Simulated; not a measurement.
# TeSbCa6H4, a composed functional: a self-consistent calculation at fixed positions

Program: an electronic-structure code (development build), plane waves with its own PAW datasets. The cell is a crystal's, with a point defect. It was generated, and needn't be a real material.

## Input

Lengths are in Å, energies in eV and positions fractional. Keys for the starting density, mixing and convergence are left out.

```yaml
crystal:
  lattice:
    - [4.586129, 5.7059, -0.034271]
    - [4.546275, -5.674826, -0.053799]
    - [0.051852, -0.008965, -5.164266]
  atoms:
    - { symbol: Te, position: [0.673409, 0.291881, 0.775175] }
    - { symbol: Sb, position: [0.293551, 0.700427, 0.271793] }
    - { symbol: Ca, position: [0.10107, 0.875735, 0.793682] }
    - { symbol: Ca, position: [0.895473, 0.088788, 0.258354] }
    - { symbol: Ca, position: [0.628922, 0.837783, 0.742917] }
    - { symbol: Ca, position: [0.426552, 0.190699, 0.277771] }
    - { symbol: Ca, position: [0.79429, 0.595787, 0.264522] }
    - { symbol: Ca, position: [0.216516, 0.427093, 0.750081] }
    - { symbol: H, position: [0.140059, 0.147263, 0.980261] }
    - { symbol: H, position: [0.838195, 0.853027, 0.547907] }
    - { symbol: H, position: [0.836743, 0.835136, 0.020856] }
    - { symbol: H, position: [0.158751, 0.166859, 0.540829] }
kpoints:
  mp_grid: { grid: [3, 3, 4], shift: [0.5, 0.0, 0.5] }
magnetization:
  spin_polarized: false
scf:
  occupations: { method: fermi_dirac }
  lower_state_search: "off"
hamiltonian:
  pseudopotentials: { kind: paw }
  xc: { exchange: pbe, correlation: lda }
basis:
  ecutwfc: 420
```

## Result

- Free energy: -24684.2839 eV per cell, -2057.0237 eV per atom (its zero depends on the PAW datasets)
- Energy extrapolated to zero smearing: -24684.1630 eV per cell
- Valence electrons: 95
- k-points at the start of the run: 18
- Spin: not polarised

Electrons near each atom are the smooth valence density's integral over a sphere (radii in Å: Te 1.40, Sb 1.40, Ca 1.40, H 0.66). The spheres may overlap, only waves up to 11 Å⁻¹ are summed, and the values aren't ionic charges.

| Atom | Electrons |
|---|---|
| Te 1 | 14.20 |
| Sb 2 | 13.18 |
| Ca 3 | 8.51 |
| Ca 4 | 8.50 |
| Ca 5 | 8.62 |
| Ca 6 | 8.46 |
| Ca 7 | 8.49 |
| Ca 8 | 8.46 |
| H 9 | 0.70 |
| H 10 | 0.76 |
| H 11 | 0.75 |
| H 12 | 0.70 |

Long-wave Fourier components of the smooth valence density, as its integral over the cell times exp(-iG·r), in electrons:

| h k l | d, Å | Re | Im |
|---|---|---|---|
| 1 0 0 | 7.146 | -3.78 | 2.26 |
| 0 1 0 | 7.098 | 0.68 | 0.94 |
| 1 -1 0 | 5.690 | -5.35 | -2.43 |
| 0 0 1 | 5.163 | -0.28 | 1.04 |
| 1 1 0 | 4.565 | 14.1 | 9.53 |
| 1 0 1 | 4.212 | -5.24 | 0.28 |
| 0 1 1 | 4.211 | 9.36 | -0.99 |
| 1 0 -1 | 4.159 | 9.34 | 2.85 |
| 0 1 -1 | 4.141 | -7.32 | -1.20 |
| 1 -1 -1 | 3.831 | -0.54 | -3.24 |
| 1 -1 1 | 3.817 | 0.01 | -2.40 |
| 2 0 0 | 3.573 | -20.5 | -4.24 |
| 0 2 0 | 3.549 | -17.5 | 0.61 |
| 2 -1 0 | 3.512 | 18.9 | 5.87 |

This state isn't known to be the ground state.
